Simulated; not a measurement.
# Sn2Ce2Au2, r2SCAN +U: a self-consistent calculation at fixed positions

Program: an electronic-structure code (development build), plane waves with its own PAW datasets. The cell is a known structure type with other elements put in, then strained and with its atoms displaced. It was generated, and needn't be a real material.

## Input

Lengths are in Å, energies in eV and positions fractional. Keys for the starting density, mixing and convergence are left out.

```yaml
crystal:
  lattice:
    - [2.416391, 4.156684, -0.001021]
    - [-2.39237, 4.142815, 0.008937]
    - [-0.015838, 0.007268, 7.67802]
  atoms:
    - { symbol: Sn, position: [0.671022, 0.673377, 0.51379] }
    - { symbol: Sn, position: [0.338439, 0.34931, 0.954454] }
    - { symbol: Ce, position: [0.000423, 0.976449, 0.257856] }
    - { symbol: Ce, position: [0.997562, 0.029189, 0.758957] }
    - { symbol: Au, position: [0.680468, 0.669721, 0.069641] }
    - { symbol: Au, position: [0.34113, 0.332858, 0.580856] }
kpoints:
  mp_grid: { grid: [4, 4, 3], shift: [0.0, 0.5, 0.5] }
magnetization:
  spin_polarized: true
scf:
  occupations: { method: fermi_dirac, width: 0.0397 }
hamiltonian:
  pseudopotentials: { kind: paw }
  xc: r2scan
  hubbard:
    projectors: all-electron-ortho-atomic
    sites: [{ species: Ce, l: f, u_eff: 3.36 }]
basis:
  ecutwfc: 500
```

## Result

- Free energy: -51588.0836 eV per cell, -8598.0139 eV per atom (its zero depends on the PAW datasets)
- Energy extrapolated to zero smearing: -51588.0831 eV per cell
- Valence electrons: 90
- k-points at the start of the run: 24
- Spin: collinear
- Total spin moment of the cell: about 2.0 μB

Electrons near each atom are the smooth valence density's integral over a sphere (radii in Å: Sn 1.40, Ce 1.40, Au 1.40). The spheres may overlap, only waves up to 11 Å⁻¹ are summed, and the values aren't ionic charges. The spin moments are the program's own, from other spheres that don't overlap.

| Atom | Electrons | Spin moment, μB |
|---|---|---|
| Sn 1 | 12.36 | -0.02 |
| Sn 2 | 12.38 | -0.02 |
| Ce 3 | 9.24 | 1.00 |
| Ce 4 | 9.36 | 0.99 |
| Au 5 | 17.89 | -0.01 |
| Au 6 | 17.99 | -0.01 |

Long-wave Fourier components of the smooth valence density, as the integral over the cell of the density times exp(-iG·r), in electrons:

| h k l | d, Å | Re | Im |
|---|---|---|---|
| 0 0 1 | 7.678 | 0.19 | 5.79 |
| 1 0 0 | 4.171 | -10.6 | 1.40 |
| 0 1 0 | 4.150 | -11.5 | 0.66 |
| 1 1 0 | 4.150 | -11.4 | 1.97 |
| 0 0 2 | 3.839 | 21.6 | -17.8 |
| 1 0 -1 | 3.669 | -11.4 | 8.03 |
| 1 0 1 | 3.661 | 13.3 | 2.19 |
| 0 1 1 | 3.658 | 13.4 | 2.78 |
| 1 1 1 | 3.654 | -10.4 | -5.42 |
| 1 1 -1 | 3.648 | 10.6 | -3.26 |
| 0 1 -1 | 3.644 | -15.2 | 7.65 |
| 1 0 -2 | 2.828 | -25.9 | -5.30 |
| 0 1 2 | 2.825 | -17.8 | 10.5 |
| 1 0 2 | 2.821 | -16.8 | 10.5 |

This state isn't known to be the ground state. An open f shell has many self-consistent states, and a run often ends in a higher one.
